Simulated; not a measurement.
# Se2Ti, a composed functional: a self-consistent calculation at fixed positions

Program: an electronic-structure code (development build), plane waves with its own PAW datasets. The cell matches entry 1537860 of the Crystallography Open Database, at 1.017 times its volume per atom.

## Input

Lengths are in Å, energies in eV and positions fractional. Keys for the starting density, mixing and convergence are left out.

```yaml
crystal:
  lattice:
    - [3.567625, 0.0, 0.0]
    - [-1.783812, 3.089656, 0.0]
    - [0.0, 0.0, 6.031176]
  atoms:
    - { symbol: Se, position: [0.3333, 0.6667, 0.25] }
    - { symbol: Se, position: [0.6667, 0.3333, 0.75] }
    - { symbol: Ti, position: [0.0, 0.0, 0.0] }
kpoints:
  mp_grid: { grid: [4, 4, 2], shift: [0, 0, 0] }
magnetization:
  spin_polarized: false
scf:
  occupations: { method: fermi_dirac, width: 0.0339 }
hamiltonian:
  pseudopotentials: { kind: paw }
  xc: { preset: r2scan0, exx: 0.201 }
basis:
  ecutwfc: 500
```

## Result

The hybrid ran on the mesh above. Its free energy and density were then corrected to a 6×6×3 mesh, by adding the change that an r2SCAN run showed between the two meshes.

- Free energy: -13462.2265 eV per cell, -4487.4088 eV per atom (its zero depends on the PAW datasets)
- Valence electrons: 44
- k-points at the start of the run: 14
- Spin: not polarised

Electrons near each atom are the smooth valence density's integral over a sphere (radii in Å: Se 1.40, Ti 1.40). The spheres may overlap, only waves up to 11 Å⁻¹ are summed, and the values aren't ionic charges.

| Atom | Electrons |
|---|---|
| Se 1 | 15.17 |
| Se 2 | 15.17 |
| Ti 3 | 10.87 |

Long-wave Fourier components of the smooth valence density, as its integral over the cell times exp(-iG·r), in electrons:

| h k l | d, Å | Re | Im |
|---|---|---|---|
| 0 0 1 | 6.031 | 10.2 | 0.00 |
| 0 1 0 | 3.090 | -3.82 | 0.00 |
| 1 0 0 | 3.090 | -3.82 | 0.00 |
| 1 -1 0 | 3.090 | -3.83 | 0.00 |
| 0 0 2 | 3.016 | -14.7 | 0.00 |
| 0 1 1 | 2.750 | 24.4 | 0.00 |
| 0 1 -1 | 2.750 | -11.2 | 0.00 |
| 1 0 1 | 2.750 | -11.2 | 0.00 |
| 1 0 -1 | 2.750 | 24.4 | 0.00 |
| 1 -1 1 | 2.750 | 24.4 | 0.00 |
| 1 -1 -1 | 2.750 | -11.2 | 0.00 |
| 0 1 2 | 2.158 | 13.7 | 0.00 |
| 0 1 -2 | 2.158 | 13.5 | 0.00 |
| 1 0 2 | 2.158 | 13.5 | 0.00 |

This state isn't known to be the ground state.
